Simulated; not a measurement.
# Cs2FeF6Bi, a composed functional: a self-consistent calculation at fixed positions

Program: an electronic-structure code (development build), plane waves with its own PAW datasets. The cell is a crystal's, with a point defect. It was generated, and needn't be a real material.

## Input

Lengths are in Å, energies in eV and positions fractional. Keys for the starting density, mixing and convergence are left out.

```yaml
crystal:
  lattice:
    - [0.058071, 4.398359, 4.367657]
    - [4.468413, 0.039312, 4.386417]
    - [4.444555, 4.393261, 0.06317]
  atoms:
    - { symbol: Cs, position: [0.251019, 0.250536, 0.257026] }
    - { symbol: Cs, position: [0.736752, 0.764194, 0.753822] }
    - { symbol: Fe, position: [0.001808, 0.998379, 0.003243] }
    - { symbol: F, position: [0.765549, 0.229668, 0.228442] }
    - { symbol: F, position: [0.225084, 0.77186, 0.227505] }
    - { symbol: F, position: [0.212724, 0.775094, 0.780991] }
    - { symbol: F, position: [0.772798, 0.242174, 0.77496] }
    - { symbol: F, position: [0.222965, 0.219357, 0.770095] }
    - { symbol: F, position: [0.779627, 0.7722, 0.218482] }
    - { symbol: Bi, position: [0.510109, 0.489098, 0.499381] }
kpoints:
  mp_grid: { grid: [4, 4, 4], shift: [0.0, 0.5, 0.5] }
magnetization:
  spin_polarized: false
scf:
  occupations: { method: fermi_dirac }
  lower_state_search: "off"
hamiltonian:
  pseudopotentials: { kind: paw }
  xc:
    exchange: { pbe: { weight: 1.0, kappa: 0.472, mu: 0.2703 } }
    correlation: { pbe: { weight: 1.0, beta: 0.0363 } }
basis:
  ecutwfc: 420
```

## Result

- Free energy: -33290.3107 eV per cell, -3329.0311 eV per atom (its zero depends on the PAW datasets)
- Energy extrapolated to zero smearing: -33290.2026 eV per cell
- Valence electrons: 91
- k-points at the start of the run: 32
- Spin: not polarised

Electrons near each atom are the smooth valence density's integral over a sphere (radii in Å: Cs 1.40, Fe 1.40, F 0.96, Bi 1.40). The spheres may overlap, only waves up to 11 Å⁻¹ are summed, and the values aren't ionic charges.

| Atom | Electrons |
|---|---|
| Cs 1 | 6.71 |
| Cs 2 | 6.71 |
| Fe 3 | 16.21 |
| F 4 | 6.69 |
| F 5 | 6.69 |
| F 6 | 6.69 |
| F 7 | 6.69 |
| F 8 | 6.71 |
| F 9 | 6.70 |
| Bi 10 | 12.60 |

Long-wave Fourier components of the smooth valence density, as its integral over the cell times exp(-iG·r), in electrons:

| h k l | d, Å | Re | Im |
|---|---|---|---|
| 1 1 1 | 5.122 | 9.46 | -0.34 |
| 0 1 0 | 5.061 | 8.24 | -0.66 |
| 1 0 0 | 5.033 | 8.39 | 0.66 |
| 0 0 1 | 5.025 | 8.56 | -0.31 |
| 0 1 1 | 4.427 | 26.7 | 2.14 |
| 1 0 1 | 4.376 | 26.7 | -0.24 |
| 1 1 0 | 4.345 | 26.8 | 0.10 |
| 1 2 1 | 3.130 | 16.1 | -2.02 |
| 1 1 2 | 3.124 | 16.2 | 0.75 |
| 1 -1 0 | 3.100 | 15.6 | -2.60 |
| 2 1 1 | 3.099 | 16.2 | 0.10 |
| 1 0 -1 | 3.072 | 15.9 | -0.39 |
| 0 1 -1 | 3.068 | 15.5 | 1.45 |
| 1 2 2 | 2.684 | 3.89 | -0.87 |

This state isn't known to be the ground state.
